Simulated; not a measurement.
# Fe4Cr4P4, r2SCAN: a self-consistent calculation at fixed positions

Program: an electronic-structure code (development build), plane waves with its own PAW datasets. The cell is a slab in vacuum. It was generated, and needn't be a real material.

## Input

Lengths are in Å, energies in eV and positions fractional. Keys for the starting density, mixing and convergence are left out.

```yaml
crystal:
  lattice:
    - [6.698666, 0.0, 0.0]
    - [0.032586, 5.845793, 0.0]
    - [0.0, 0.0, 16.552151]
  atoms:
    - { symbol: Fe, position: [0.555398, 0.160712, 0.155948] }
    - { symbol: Fe, position: [0.052413, 0.333328, 0.055709] }
    - { symbol: Fe, position: [0.919895, 0.636011, 0.160844] }
    - { symbol: Fe, position: [0.419279, 0.867971, 0.050629] }
    - { symbol: Cr, position: [0.197997, 0.040977, 0.160266] }
    - { symbol: Cr, position: [0.691299, 0.496256, 0.054502] }
    - { symbol: Cr, position: [0.344828, 0.566804, 0.167632] }
    - { symbol: Cr, position: [0.834642, 0.981356, 0.06787] }
    - { symbol: P, position: [0.620513, 0.78545, 0.17064] }
    - { symbol: P, position: [0.127493, 0.753041, 0.053605] }
    - { symbol: P, position: [0.860972, 0.288005, 0.169936] }
    - { symbol: P, position: [0.374476, 0.240997, 0.058413] }
kpoints:
  mp_grid: { grid: [3, 3, 1], shift: [0.0, 0.5, 0.0] }
magnetization:
  spin_polarized: false
scf:
  occupations: { method: fermi_dirac }
  lower_state_search: "off"
hamiltonian:
  pseudopotentials: { kind: paw }
  xc: r2scan
basis:
  ecutwfc: 500
```

## Result

- Free energy: -34497.5521 eV per cell, -2874.7960 eV per atom (its zero depends on the PAW datasets)
- Energy extrapolated to zero smearing: -34497.1375 eV per cell
- Valence electrons: 140
- k-points at the start of the run: 5
- Spin: not polarised

Electrons near each atom are the smooth valence density's integral over a sphere (radii in Å: Fe 1.40, Cr 1.40, P 1.39). The spheres may overlap, only waves up to 11 Å⁻¹ are summed, and the values aren't ionic charges.

| Atom | Electrons |
|---|---|
| Fe 1 | 16.37 |
| Fe 2 | 15.91 |
| Fe 3 | 16.20 |
| Fe 4 | 16.12 |
| Cr 5 | 13.28 |
| Cr 6 | 13.15 |
| Cr 7 | 13.20 |
| Cr 8 | 13.35 |
| P 9 | 4.99 |
| P 10 | 4.97 |
| P 11 | 5.07 |
| P 12 | 5.19 |

Long-wave Fourier components of the smooth valence density, as its integral over the cell times exp(-iG·r), in electrons:

| h k l | d, Å | Re | Im |
|---|---|---|---|
| 0 0 1 | 16.552 | 100 | -82.6 |
| 0 0 2 | 8.276 | 19.9 | -101 |
| 1 0 0 | 6.699 | -1.44 | 0.62 |
| 1 0 1 | 6.209 | -1.08 | 3.94 |
| 1 0 -1 | 6.209 | 1.22 | 0.26 |
| 0 1 0 | 5.846 | 1.61 | -0.14 |
| 0 0 3 | 5.517 | -31.3 | -58.2 |
| 0 1 1 | 5.512 | 2.55 | -0.96 |
| 0 1 -1 | 5.512 | 2.09 | -0.57 |
| 1 0 2 | 5.207 | 3.41 | 5.51 |
| 1 0 -2 | 5.207 | 1.95 | 3.98 |
| 0 1 2 | 4.775 | 1.85 | -3.64 |
| 0 1 -2 | 4.775 | 3.81 | 0.81 |
| 1 1 0 | 4.417 | -10.4 | -9.66 |

This state isn't known to be the ground state.
